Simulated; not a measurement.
# Gd2Mo2C3, r2SCAN: a self-consistent calculation at fixed positions

Program: an electronic-structure code (development build), plane waves with its own PAW datasets. The cell is a slab in vacuum. It was generated, and needn't be a real material.

## Input

Lengths are in Å, energies in eV and positions fractional. Keys for the starting density, mixing and convergence are left out.

```yaml
crystal:
  lattice:
    - [5.993822, 0.0, 0.0]
    - [3.048038, 5.939628, 0.0]
    - [0.0, 0.0, 19.11444528]
  atoms:
    - { symbol: Gd, position: [0.448053, 0.283764, 0.4813644], spin: 7.0 }
    - { symbol: Gd, position: [0.337288, 0.900352, 0.44468986], spin: 7.0 }
    - { symbol: Mo, position: [0.920684, 0.39057, 0.45261144], spin: 2.0 }
    - { symbol: Mo, position: [0.869341, 0.797655, 0.49619626], spin: 2.0 }
    - { symbol: C, position: [0.495089, 0.942769, 0.55531014], spin: 0.0 }
    - { symbol: C, position: [0.987403, 0.463853, 0.54244877], spin: 0.0 }
    - { symbol: C, position: [0.884282, 0.105423, 0.47361676], spin: 0.0 }
kpoints:
  mp_grid: { grid: [4, 3, 1], shift: [0.0, 0.5, 0.0] }
magnetization:
  spin_polarized: true
scf:
  occupations: { method: fermi_dirac, width: 0.0446 }
hamiltonian:
  pseudopotentials: { kind: paw }
  xc: r2scan
efield:
  axis: 3
  dipole_correction: true
basis:
  ecutwfc: 500
```

## Result

- Free energy: -29371.2708 eV per cell, -4195.8958 eV per atom (its zero depends on the PAW datasets)
- Energy extrapolated to zero smearing: -29371.2565 eV per cell
- Valence electrons: 76
- k-points at the start of the run: 7
- Spin: collinear
- Total spin moment of the cell: about 16.0 μB

Electrons near each atom are the smooth valence density's integral over a sphere (radii in Å: Gd 1.40, Mo 1.40, C 1.06). The spheres may overlap, only waves up to 11 Å⁻¹ are summed, and the values aren't ionic charges. The spin moments are the program's own, from other spheres that don't overlap.

| Atom | Electrons | Spin moment, μB |
|---|---|---|
| Gd 1 | 15.81 | 6.96 |
| Gd 2 | 15.80 | 7.00 |
| Mo 3 | 13.01 | 0.03 |
| Mo 4 | 12.57 | 0.95 |
| C 5 | 3.34 | -0.68 |
| C 6 | 3.66 | -0.12 |
| C 7 | 3.77 | -0.11 |

Long-wave Fourier components of the smooth valence density, as its integral over the cell times exp(-iG·r), in electrons:

| h k l | d, Å | Re | Im |
|---|---|---|---|
| 0 0 1 | 19.114 | -72.5 | -10.6 |
| 0 0 2 | 9.557 | 62.9 | 19.3 |
| 0 0 3 | 6.372 | -49.4 | -25.0 |
| 0 1 0 | 5.940 | 6.22 | -3.98 |
| 0 1 1 | 5.672 | -6.99 | 2.63 |
| 0 1 -1 | 5.672 | -4.47 | 5.44 |
| 1 1 0 | 5.370 | -13.6 | -2.96 |
| 1 0 0 | 5.333 | -0.97 | -0.80 |
| 1 1 1 | 5.170 | 7.96 | 0.36 |
| 1 1 -1 | 5.170 | 18.1 | 2.93 |
| 1 0 1 | 5.136 | -1.66 | 0.69 |
| 1 0 -1 | 5.136 | 3.41 | 0.00 |
| 0 1 2 | 5.045 | 6.84 | -1.63 |
| 0 1 -2 | 5.045 | 1.95 | -6.73 |

A later search on this cell and these settings reached a state 7.4 meV per atom lower, so the state above isn't the ground state.
